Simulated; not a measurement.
# Na6Al2P4, a composed functional: a self-consistent calculation at fixed positions

Program: an electronic-structure code (development build), plane waves with its own PAW datasets. The cell is strained, with displaced atoms. It was generated, and needn't be a real material.

## Input

Lengths are in Å, energies in eV and positions fractional. Keys for the starting density, mixing and convergence are left out.

```yaml
crystal:
  lattice:
    - [-0.015935, 0.008247, 5.907002]
    - [6.529283, -0.035318, -0.01776]
    - [3.238209, 6.42206, -2.953428]
  atoms:
    - { symbol: Na, position: [0.245017, 0.502505, 0.003033] }
    - { symbol: Na, position: [0.762012, 0.503207, 0.003921] }
    - { symbol: Al, position: [0.242118, 0.014872, 0.982217] }
    - { symbol: Al, position: [0.743461, 0.013265, 0.999308] }
    - { symbol: P, position: [0.084988, 0.106219, 0.19842] }
    - { symbol: P, position: [0.892806, 0.90611, 0.796065] }
    - { symbol: P, position: [0.398786, 0.302514, 0.80573] }
    - { symbol: P, position: [0.600066, 0.703635, 0.193814] }
    - { symbol: Na, position: [0.315319, 0.99632, 0.614151] }
    - { symbol: Na, position: [0.702859, 0.984042, 0.375508] }
    - { symbol: Na, position: [0.187528, 0.630115, 0.398665] }
    - { symbol: Na, position: [0.810353, 0.374501, 0.616673] }
kpoints:
  mp_grid: { grid: [4, 3, 3], shift: [0.0, 0.5, 0.0] }
magnetization:
  spin_polarized: false
scf:
  occupations: { method: fermi_dirac }
  lower_state_search: "off"
hamiltonian:
  pseudopotentials: { kind: paw }
  xc: { exchange: { pbe: 0.51, rpw86: 0.49 }, correlation: pbe }
basis:
  ecutwfc: 420
```

## Result

- Free energy: -13084.4967 eV per cell, -1090.3747 eV per atom (its zero depends on the PAW datasets)
- Energy extrapolated to zero smearing: -13084.4966 eV per cell
- Valence electrons: 80
- k-points at the start of the run: 19
- Spin: not polarised

Electrons near each atom are the smooth valence density's integral over a sphere (radii in Å: Na 1.40, Al 1.40, P 1.39). The spheres may overlap, only waves up to 11 Å⁻¹ are summed, and the values aren't ionic charges.

| Atom | Electrons |
|---|---|
| Na 1 | 8.43 |
| Na 2 | 8.46 |
| Al 3 | 2.45 |
| Al 4 | 2.54 |
| P 5 | 4.68 |
| P 6 | 4.67 |
| P 7 | 4.74 |
| P 8 | 4.65 |
| Na 9 | 8.30 |
| Na 10 | 8.34 |
| Na 11 | 8.31 |
| Na 12 | 8.32 |

Long-wave Fourier components of the smooth valence density, as the integral over the cell of the density times exp(-iG·r), in electrons:

| h k l | d, Å | Re | Im |
|---|---|---|---|
| 0 0 1 | 6.444 | 1.41 | 0.11 |
| 0 1 0 | 5.849 | -3.30 | 0.90 |
| 0 1 1 | 5.799 | -3.81 | -1.58 |
| 1 0 0 | 5.375 | 1.47 | 0.78 |
| 1 0 -1 | 5.364 | -1.16 | 1.10 |
| 1 -1 -1 | 4.392 | 0.15 | 1.57 |
| 1 1 0 | 4.369 | -0.39 | 0.06 |
| 1 -1 0 | 3.645 | -8.53 | 0.96 |
| 1 1 -1 | 3.625 | -8.95 | -0.33 |
| 1 -1 -2 | 3.614 | 4.88 | -2.57 |
| 1 1 1 | 3.607 | 6.33 | 0.19 |
| 0 1 -1 | 3.606 | -23.4 | -0.71 |
| 0 1 2 | 3.571 | -24.9 | 2.25 |
| 1 0 1 | 3.479 | 1.05 | 0.04 |

This state isn't known to be the ground state.
